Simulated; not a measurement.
# Cr2B2, r2SCAN: a self-consistent calculation at fixed positions

Program: an electronic-structure code (development build), plane waves with its own PAW datasets. The cell matches entry 9008948 of the Crystallography Open Database, at 1.004 times its volume per atom.

## Input

Lengths are in Å, energies in eV and positions fractional. Keys for the starting density, mixing and convergence are left out.

```yaml
crystal:
  lattice:
    - [2.973158, 0.0, 0.0]
    - [1.486579, -3.934502, 0.0]
    - [0.0, 0.0, -2.936106]
  atoms:
    - { symbol: Cr, position: [0.1445, 0.711, 0.75] }
    - { symbol: Cr, position: [0.8555, 0.289, 0.25] }
    - { symbol: B, position: [0.435, 0.13, 0.75] }
    - { symbol: B, position: [0.565, 0.87, 0.25] }
kpoints:
  mp_grid: { grid: [6, 5, 6], shift: [0.0, 0.5, 0.5] }
magnetization:
  spin_polarized: false
scf:
  occupations: { method: gaussian, width: 0.1958 }
  lower_state_search: "off"
hamiltonian:
  pseudopotentials: { kind: paw }
  xc: r2scan
basis:
  ecutwfc: 500
```

## Result

- Free energy: -7080.1423 eV per cell, -1770.0356 eV per atom (its zero depends on the PAW datasets)
- Energy extrapolated to zero smearing: -7080.1160 eV per cell
- Valence electrons: 34
- k-points at the start of the run: 48
- Spin: not polarised

Electrons near each atom are the smooth valence density's integral over a sphere (radii in Å: Cr 1.40, B 1.15). The spheres may overlap, only waves up to 11 Å⁻¹ are summed, and the values aren't ionic charges.

| Atom | Electrons |
|---|---|
| Cr 1 | 14.15 |
| Cr 2 | 14.15 |
| B 3 | 3.43 |
| B 4 | 3.43 |

Long-wave Fourier components of the smooth valence density, as its integral over the cell times exp(-iG·r), in electrons:

| h k l | d, Å | Re | Im |
|---|---|---|---|
| 0 1 0 | 3.934 | -2.68 | 0.00 |
| 1 0 0 | 2.781 | 8.70 | 0.00 |
| 1 1 0 | 2.781 | 8.70 | 0.00 |
| 0 1 1 | 2.353 | -13.7 | 0.00 |
| 0 1 -1 | 2.353 | 13.7 | 0.00 |
| 1 0 1 | 2.019 | 10.8 | 0.00 |
| 1 0 -1 | 2.019 | -10.8 | 0.00 |
| 1 1 1 | 2.019 | -10.8 | 0.00 |
| 1 1 -1 | 2.019 | 10.8 | 0.00 |
| 0 2 0 | 1.967 | -11.3 | 0.00 |
| 1 2 0 | 1.967 | -12.0 | 0.00 |
| 1 -1 0 | 1.967 | -12.0 | 0.00 |
| 0 2 1 | 1.634 | 5.00 | 0.00 |
| 0 2 -1 | 1.634 | -5.00 | 0.00 |

This state isn't known to be the ground state.
